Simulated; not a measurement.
# Yb4Pt8Si4, PBE: a self-consistent calculation at fixed positions

Program: an electronic-structure code (development build), plane waves with its own PAW datasets. The cell is strained, with displaced atoms. It was generated, and needn't be a real material.

## Input

Lengths are in Å, energies in eV and positions fractional. Keys for the starting density, mixing and convergence are left out.

```yaml
crystal:
  lattice:
    - [7.289399, 0.100359, -0.120803]
    - [0.096602, 7.078581, -0.005391]
    - [-0.090968, -0.004217, 5.505057]
  atoms:
    - { symbol: Yb, position: [0.024311, 0.294283, 0.581078] }
    - { symbol: Yb, position: [0.427772, 0.826262, 0.16864] }
    - { symbol: Yb, position: [0.513368, 0.289918, 0.88177] }
    - { symbol: Yb, position: [0.009618, 0.750377, 0.340379] }
    - { symbol: Pt, position: [0.157947, 0.061696, 0.144925] }
    - { symbol: Pt, position: [0.317483, 0.94976, 0.615156] }
    - { symbol: Pt, position: [0.682248, 0.464613, 0.385123] }
    - { symbol: Pt, position: [0.842933, 0.505591, 0.909841] }
    - { symbol: Pt, position: [0.838519, 0.935521, 0.932691] }
    - { symbol: Pt, position: [0.651492, 0.071472, 0.413828] }
    - { symbol: Pt, position: [0.355506, 0.542265, 0.615652] }
    - { symbol: Pt, position: [0.176247, 0.454092, 0.116328] }
    - { symbol: Si, position: [0.371561, 0.266014, 0.369627] }
    - { symbol: Si, position: [0.098631, 0.736206, 0.88538] }
    - { symbol: Si, position: [0.888484, 0.256485, 0.103555] }
    - { symbol: Si, position: [0.621462, 0.703521, 0.642149] }
kpoints:
  mp_grid: { grid: [3, 3, 3], shift: [0.0, 0.5, 0.5] }
magnetization:
  spin_polarized: false
scf:
  occupations: { method: fermi_dirac }
  lower_state_search: "off"
hamiltonian:
  pseudopotentials: { kind: paw }
  xc: pbe
basis:
  ecutwfc: 420
```

## Result

- Free energy: -157918.9194 eV per cell, -9869.9325 eV per atom (its zero depends on the PAW datasets)
- Energy extrapolated to zero smearing: -157918.6032 eV per cell
- Valence electrons: 256
- k-points at the start of the run: 14
- Spin: not polarised

Electrons near each atom are the smooth valence density's integral over a sphere (radii in Å: Yb 1.40, Pt 1.40, Si 1.40). The spheres may overlap, only waves up to 11 Å⁻¹ are summed, and the values aren't ionic charges.

| Atom | Electrons |
|---|---|
| Yb 1 | 22.19 |
| Yb 2 | 22.29 |
| Yb 3 | 22.22 |
| Yb 4 | 22.28 |
| Pt 5 | 17.32 |
| Pt 6 | 17.01 |
| Pt 7 | 17.18 |
| Pt 8 | 17.45 |
| Pt 9 | 17.06 |
| Pt 10 | 16.99 |
| Pt 11 | 17.32 |
| Pt 12 | 17.33 |
| Si 13 | 4.02 |
| Si 14 | 3.82 |
| Si 15 | 4.39 |
| Si 16 | 3.85 |

Long-wave Fourier components of the smooth valence density, as its integral over the cell times exp(-iG·r), in electrons:

| h k l | d, Å | Re | Im |
|---|---|---|---|
| 1 0 0 | 7.284 | 3.41 | -12.8 |
| 0 1 0 | 7.077 | -6.22 | -6.22 |
| 0 0 1 | 5.503 | -3.12 | -16.9 |
| 1 1 0 | 5.147 | 2.08 | -3.73 |
| 1 -1 0 | 5.008 | -16.2 | -11.2 |
| 1 0 -1 | 4.462 | 6.89 | 12.8 |
| 0 1 -1 | 4.346 | -24.6 | 16.7 |
| 0 1 1 | 4.342 | 31.1 | -14.1 |
| 1 0 1 | 4.323 | -8.37 | -6.22 |
| 1 1 -1 | 3.805 | -3.08 | 8.82 |
| 1 -1 -1 | 3.745 | 16.8 | -19.5 |
| 1 1 1 | 3.715 | -11.0 | 14.0 |
| 1 -1 1 | 3.663 | 9.60 | 1.38 |
| 2 0 0 | 3.642 | 18.0 | 5.26 |

This state isn't known to be the ground state.
